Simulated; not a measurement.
# Br4Cu4S4Hg4, a composed functional: a self-consistent calculation at fixed positions

Program: an electronic-structure code (development build), plane waves with its own PAW datasets. The cell is a known structure type with other elements put in, at an estimated volume. It was generated, and needn't be a real material.

## Input

Lengths are in Å, energies in eV and positions fractional. Keys for the starting density, mixing and convergence are left out.

```yaml
crystal:
  lattice:
    - [10.044105, 0.0, 0.0]
    - [0.0, 4.24568, 0.0]
    - [0.0, 0.0, 9.11364]
  atoms:
    - { symbol: Br, position: [0.25, 0.0, 0.4623] }
    - { symbol: Br, position: [0.75, 0.0, 0.5377] }
    - { symbol: Cu, position: [0.0925, 0.0, 0.2163] }
    - { symbol: Cu, position: [0.4075, 0.0, 0.2163] }
    - { symbol: Cu, position: [0.5925, 0.0, 0.7837] }
    - { symbol: Cu, position: [0.9075, 0.0, 0.7837] }
    - { symbol: Br, position: [0.25, 0.0, 0.0188] }
    - { symbol: Br, position: [0.75, 0.0, 0.9812] }
    - { symbol: S, position: [0.0078, 0.5, 0.7659] }
    - { symbol: S, position: [0.4922, 0.5, 0.7659] }
    - { symbol: S, position: [0.5078, 0.5, 0.2341] }
    - { symbol: S, position: [0.9922, 0.5, 0.2341] }
    - { symbol: Hg, position: [0.25, 0.5, 0.78217] }
    - { symbol: Hg, position: [0.75, 0.5, 0.21783] }
    - { symbol: Hg, position: [0.0, 0.5, 0.5] }
    - { symbol: Hg, position: [0.5, 0.5, 0.5] }
kpoints:
  mp_grid: { grid: [2, 4, 2], shift: [0.5, 0.5, 0.0] }
magnetization:
  spin_polarized: false
scf:
  occupations: { method: fermi_dirac, width: 0.1184 }
  lower_state_search: "off"
hamiltonian:
  pseudopotentials: { kind: paw }
  xc: { exchange: { rpbe: 0.69, slater: 0.31 }, correlation: lda }
basis:
  ecutwfc: 420
```

## Result

- Free energy: -96488.3470 eV per cell, -6030.5217 eV per atom (its zero depends on the PAW datasets)
- Energy extrapolated to zero smearing: -96488.3439 eV per cell
- Valence electrons: 208
- k-points at the start of the run: 4
- Spin: not polarised

Electrons near each atom are the smooth valence density's integral over a sphere (radii in Å: Br 1.40, Cu 1.40, S 1.32, Hg 1.40). The spheres may overlap, only waves up to 11 Å⁻¹ are summed, and the values aren't ionic charges.

| Atom | Electrons |
|---|---|
| Br 1 | 6.09 |
| Br 2 | 6.09 |
| Cu 3 | 18.50 |
| Cu 4 | 18.50 |
| Cu 5 | 18.50 |
| Cu 6 | 18.50 |
| Br 7 | 6.19 |
| Br 8 | 6.19 |
| S 9 | 5.41 |
| S 10 | 5.41 |
| S 11 | 5.41 |
| S 12 | 5.41 |
| Hg 13 | 18.58 |
| Hg 14 | 18.58 |
| Hg 15 | 18.56 |
| Hg 16 | 18.56 |

Long-wave Fourier components of the smooth valence density, as the integral over the cell of the density times exp(-iG·r), in electrons:

| h k l | d, Å | Re | Im |
|---|---|---|---|
| 0 0 1 | 9.114 | -12.2 | 0.00 |
| 1 0 1 | 6.749 | -6.38 | 0.00 |
| 1 0 -1 | 6.749 | 6.38 | 0.00 |
| 2 0 0 | 5.022 | 24.3 | 0.00 |
| 0 0 2 | 4.557 | -56.8 | 0.00 |
| 2 0 1 | 4.399 | -30.7 | 0.00 |
| 2 0 -1 | 4.399 | -30.7 | 0.00 |
| 0 1 0 | 4.246 | 6.00 | 0.00 |
| 1 0 2 | 4.150 | -0.59 | 0.00 |
| 1 0 -2 | 4.150 | 0.59 | 0.00 |
| 0 1 1 | 3.849 | 35.8 | 0.00 |
| 0 1 -1 | 3.849 | 35.8 | 0.00 |
| 1 1 1 | 3.594 | -64.7 | 0.00 |
| 1 1 -1 | 3.594 | 64.7 | 0.00 |

This state isn't known to be the ground state.
